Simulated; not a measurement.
# Pr2Ag4Si4, PBE +U: a self-consistent calculation at fixed positions

Program: an electronic-structure code (development build), plane waves with its own PAW datasets. The cell matches entry 1509706 of the Crystallography Open Database, at 0.972 times its volume per atom.

## Input

Lengths are in Å, energies in eV and positions fractional. Keys for the starting density, mixing and convergence are left out.

```yaml
crystal:
  lattice:
    - [-2.09785982, 2.09785982, 5.29047056]
    - [2.09785982, -2.09785982, 5.29047056]
    - [4.19571963, 4.19571963, -10.58094113]
  atoms:
    - { symbol: Pr, position: [0.0, 0.0, 0.0], spin: 2.0 }
    - { symbol: Pr, position: [0.0, 0.0, 0.5], spin: 2.0 }
    - { symbol: Ag, position: [0.75, 0.25, 0.25] }
    - { symbol: Ag, position: [0.75, 0.25, 0.75] }
    - { symbol: Ag, position: [0.25, 0.75, 0.25] }
    - { symbol: Ag, position: [0.25, 0.75, 0.75] }
    - { symbol: Si, position: [0.378, 0.378, 0.0] }
    - { symbol: Si, position: [0.378, 0.378, 0.5] }
    - { symbol: Si, position: [0.622, 0.622, 0.0] }
    - { symbol: Si, position: [0.622, 0.622, 0.5] }
kpoints:
  mp_grid: { grid: [5, 5, 3], shift: [0.5, 0.5, 0.0] }
magnetization:
  spin_polarized: true
scf:
  occupations: { method: gaussian, width: 0.0187 }
hamiltonian:
  pseudopotentials: { kind: paw }
  xc: pbe
  hubbard: { projectors: atomic, sites: [{ species: Pr, l: f, u_eff: 4.34 }] }
basis:
  ecutwfc: 420
```

## Result

- Free energy: -46776.8348 eV per cell, -4677.6835 eV per atom (its zero depends on the PAW datasets)
- Energy extrapolated to zero smearing: -46776.8345 eV per cell
- Valence electrons: 118
- k-points at the start of the run: 24
- Spin: collinear
- Total spin moment of the cell: about 4.2 μB

Electrons near each atom are the smooth valence density's integral over a sphere (radii in Å: Pr 1.40, Ag 1.40, Si 1.40). The spheres may overlap, only waves up to 11 Å⁻¹ are summed, and the values aren't ionic charges. The spin moments are the program's own, from other spheres that don't overlap.

| Atom | Electrons | Spin moment, μB |
|---|---|---|
| Pr 1 | 10.36 | 2.03 |
| Pr 2 | 10.36 | 2.03 |
| Ag 3 | 18.39 | 0.00 |
| Ag 4 | 18.39 | 0.00 |
| Ag 5 | 18.39 | 0.00 |
| Ag 6 | 18.39 | 0.00 |
| Si 7 | 3.52 | -0.01 |
| Si 8 | 3.52 | -0.01 |
| Si 9 | 3.52 | -0.01 |
| Si 10 | 3.52 | -0.01 |

Long-wave Fourier components of the smooth valence density, as its integral over the cell times exp(-iG·r), in electrons:

| h k l | d, Å | Re | Im |
|---|---|---|---|
| 1 1 -2 | 5.290 | -46.2 | 0.00 |
| 1 0 0 | 3.900 | 9.63 | 0.00 |
| 0 1 0 | 3.900 | 9.63 | 0.00 |
| 0 1 -2 | 3.900 | 9.62 | 0.00 |
| 1 0 -2 | 3.900 | 9.62 | 0.00 |
| 1 -1 0 | 2.967 | -35.1 | 0.00 |
| 0 0 2 | 2.967 | -35.1 | 0.00 |
| 2 1 -4 | 2.700 | 11.4 | 0.00 |
| 2 1 -2 | 2.700 | 11.4 | 0.00 |
| 1 2 -4 | 2.700 | 11.4 | 0.00 |
| 1 2 -2 | 2.700 | 11.4 | 0.00 |
| 2 2 -4 | 2.645 | 51.7 | 0.00 |
| 2 0 -2 | 2.588 | 53.3 | 0.00 |
| 0 2 -2 | 2.588 | 53.3 | 0.00 |

This state isn't known to be the ground state. An open f shell has many self-consistent states, and a run often ends in a higher one.
